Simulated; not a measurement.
# P2Eu2Au2, PBEsol: a self-consistent calculation at fixed positions

Program: an electronic-structure code (development build), plane waves with its own PAW datasets. The cell is a slab in vacuum. It was generated, and needn't be a real material.

## Input

Lengths are in Å, energies in eV and positions fractional. Keys for the starting density, mixing and convergence are left out.

```yaml
crystal:
  lattice:
    - [8.325005, 0.0, 0.0]
    - [-0.105795, -4.411929, 0.0]
    - [0.0, 0.0, 15.578088]
  atoms:
    - { symbol: P, position: [0.242742, 0.608683, 0.055454] }
    - { symbol: P, position: [0.731675, 0.043079, 0.134733] }
    - { symbol: Eu, position: [0.971535, 0.579108, 0.192791] }
    - { symbol: Eu, position: [0.474761, 0.623302, 0.200282] }
    - { symbol: Au, position: [0.766358, 0.540852, 0.05067] }
    - { symbol: Au, position: [0.232515, 0.141932, 0.137199] }
kpoints:
  mp_grid: { grid: [2, 4, 1], shift: [0.0, 0.0, 0.0] }
magnetization:
  spin_polarized: false
scf:
  occupations: { method: methfessel_paxton, width: 0.1199 }
  lower_state_search: "off"
hamiltonian:
  pseudopotentials: { kind: paw }
  xc: pbesol
basis:
  ecutwfc: 420
```

## Result

- Free energy: -44807.9704 eV per cell, -7467.9951 eV per atom (its zero depends on the PAW datasets)
- Energy extrapolated to zero smearing: -44807.8923 eV per cell
- Valence electrons: 82
- k-points at the start of the run: 6
- Spin: not polarised

Electrons near each atom are the smooth valence density's integral over a sphere (radii in Å: P 1.39, Eu 1.40, Au 1.40). The spheres may overlap, only waves up to 11 Å⁻¹ are summed, and the values aren't ionic charges.

| Atom | Electrons |
|---|---|
| P 1 | 4.26 |
| P 2 | 4.33 |
| Eu 3 | 14.73 |
| Eu 4 | 14.70 |
| Au 5 | 17.76 |
| Au 6 | 17.85 |

Long-wave Fourier components of the smooth valence density, as the integral over the cell of the density times exp(-iG·r), in electrons:

| h k l | d, Å | Re | Im |
|---|---|---|---|
| 0 0 1 | 15.578 | 48.7 | -56.3 |
| 1 0 0 | 8.323 | 3.43 | 0.21 |
| 0 0 2 | 7.789 | -9.49 | -54.2 |
| 1 0 1 | 7.341 | -2.31 | 2.70 |
| 1 0 -1 | 7.341 | 9.20 | 5.58 |
| 1 0 2 | 5.687 | -2.63 | 8.74 |
| 1 0 -2 | 5.687 | 6.84 | 15.6 |
| 0 0 3 | 5.193 | -28.8 | -12.3 |
| 0 1 0 | 4.412 | -24.1 | 7.87 |
| 1 0 3 | 4.405 | 2.56 | 13.2 |
| 1 0 -3 | 4.405 | -4.63 | 20.3 |
| 0 1 1 | 4.245 | -8.22 | 16.4 |
| 0 1 -1 | 4.245 | -20.3 | -12.2 |
| 2 0 0 | 4.161 | -11.6 | 6.86 |

This state isn't known to be the ground state. Spin polarisation was switched off, and a magnetic state may lie much lower.
